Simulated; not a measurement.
# Ce2Si2Pd2, r2SCAN: a self-consistent calculation at fixed positions

Program: an electronic-structure code (development build), plane waves with its own PAW datasets. The cell is a known structure type with other elements put in, at an estimated volume. It was generated, and needn't be a real material.

## Input

Lengths are in Å, energies in eV and positions fractional. Keys for the starting density, mixing and convergence are left out.

```yaml
crystal:
  lattice:
    - [4.122415, 0.0, 0.0]
    - [0.0, 4.122415, 0.0]
    - [0.0, 0.0, 6.881926]
  atoms:
    - { symbol: Ce, position: [0.25, 0.25, 0.679] }
    - { symbol: Ce, position: [0.75, 0.75, 0.321] }
    - { symbol: Si, position: [0.25, 0.25, 0.175] }
    - { symbol: Si, position: [0.75, 0.75, 0.825] }
    - { symbol: Pd, position: [0.75, 0.25, 0.0] }
    - { symbol: Pd, position: [0.25, 0.75, 0.0] }
kpoints:
  mp_grid: { grid: [5, 5, 3], shift: [0.0, 0.0, 0.0] }
magnetization:
  spin_polarized: false
scf:
  occupations: { method: methfessel_paxton, width: 0.0128 }
  lower_state_search: standard
hamiltonian:
  pseudopotentials: { kind: paw }
  xc: r2scan
basis:
  ecutwfc: 500
```

## Result

- Free energy: -28432.6318 eV per cell, -4738.7720 eV per atom (its zero depends on the PAW datasets)
- Energy extrapolated to zero smearing: -28432.6317 eV per cell
- Valence electrons: 68
- k-points at the start of the run: 12
- Spin: not polarised

Electrons near each atom are the smooth valence density's integral over a sphere (radii in Å: Ce 1.40, Si 1.40, Pd 1.40). The spheres may overlap, only waves up to 11 Å⁻¹ are summed, and the values aren't ionic charges.

| Atom | Electrons |
|---|---|
| Ce 1 | 9.37 |
| Ce 2 | 9.37 |
| Si 3 | 3.83 |
| Si 4 | 3.83 |
| Pd 5 | 17.86 |
| Pd 6 | 17.86 |

Long-wave Fourier components of the smooth valence density, as its integral over the cell times exp(-iG·r), in electrons:

| h k l | d, Å | Re | Im |
|---|---|---|---|
| 0 0 1 | 6.882 | 27.4 | 0.00 |
| 0 1 1 | 3.537 | 7.55 | 0.00 |
| 0 1 -1 | 3.537 | -7.55 | 0.00 |
| 1 0 1 | 3.537 | 7.55 | 0.00 |
| 1 0 -1 | 3.537 | -7.55 | 0.00 |
| 0 0 2 | 3.441 | 16.5 | 0.00 |
| 1 1 0 | 2.915 | 12.3 | 0.00 |
| 1 -1 0 | 2.915 | -12.3 | 0.00 |
| 1 1 1 | 2.684 | 23.7 | 0.00 |
| 1 1 -1 | 2.684 | 23.7 | 0.00 |
| 1 -1 1 | 2.684 | -23.7 | 0.00 |
| 1 -1 -1 | 2.684 | -23.7 | 0.00 |
| 0 1 2 | 2.642 | -6.50 | 0.00 |
| 0 1 -2 | 2.642 | 6.50 | 0.00 |

This state isn't known to be the ground state.
